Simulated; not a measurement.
# OSi, PBE: a self-consistent calculation at fixed positions

Program: an electronic-structure code (development build), plane waves with its own PAW datasets. The system is an isolated atom, molecule or cluster in a periodic box.

## Input

Lengths are in Å, energies in eV and positions fractional. Keys for the starting density, mixing and convergence are left out.

```yaml
crystal:
  lattice:
    - [9.229402, 0.0, 0.0]
    - [0.0, 8.797341, 0.0]
    - [0.0, 0.0, 7.491226]
  atoms:
    - { symbol: O, position: [0.234547, 0.807199, 0.402639] }
    - { symbol: Si, position: [0.362561, 0.702013, 0.268939] }
kpoints:
  mp_grid: { grid: [1, 1, 1], shift: [0.0, 0.0, 0.0] }
magnetization:
  spin_polarized: false
scf:
  occupations: { method: fermi_dirac }
  lower_state_search: "off"
hamiltonian:
  pseudopotentials: { kind: paw }
  xc: pbe
basis:
  ecutwfc: 420
```

## Result

- Free energy: -1200.3947 eV per cell, -600.1973 eV per atom (its zero depends on the PAW datasets)
- Energy extrapolated to zero smearing: -1200.3947 eV per cell
- Valence electrons: 10
- k-points at the start of the run: 1
- Spin: not polarised

Electrons near each atom are the smooth valence density's integral over a sphere (radii in Å: O 0.95, Si 1.40). The spheres may overlap, only waves up to 11 Å⁻¹ are summed, and the values aren't ionic charges.

| Atom | Electrons |
|---|---|
| O 1 | 5.43 |
| Si 2 | 3.07 |

Long-wave Fourier components of the smooth valence density, as its integral over the cell times exp(-iG·r), in electrons:

| h k l | d, Å | Re | Im |
|---|---|---|---|
| 1 0 0 | 9.229 | -1.41 | -8.48 |
| 0 1 0 | 8.797 | 1.25 | 8.67 |
| 0 0 1 | 7.491 | -5.28 | -6.33 |
| 1 1 0 | 6.368 | 8.16 | -2.59 |
| 1 -1 0 | 6.368 | -6.67 | -0.38 |
| 1 0 1 | 5.816 | -5.49 | 6.27 |
| 1 0 -1 | 5.816 | 4.89 | 3.67 |
| 0 1 1 | 5.704 | 3.84 | -5.13 |
| 0 1 -1 | 5.704 | -7.06 | -4.28 |
| 1 1 1 | 4.852 | -6.28 | -3.81 |
| 1 1 -1 | 4.852 | -2.90 | 6.34 |
| 1 -1 1 | 4.852 | 4.67 | 5.77 |
| 1 -1 -1 | 4.852 | 3.89 | -2.13 |
| 2 0 0 | 4.615 | -5.63 | 0.97 |

This state isn't known to be the ground state.
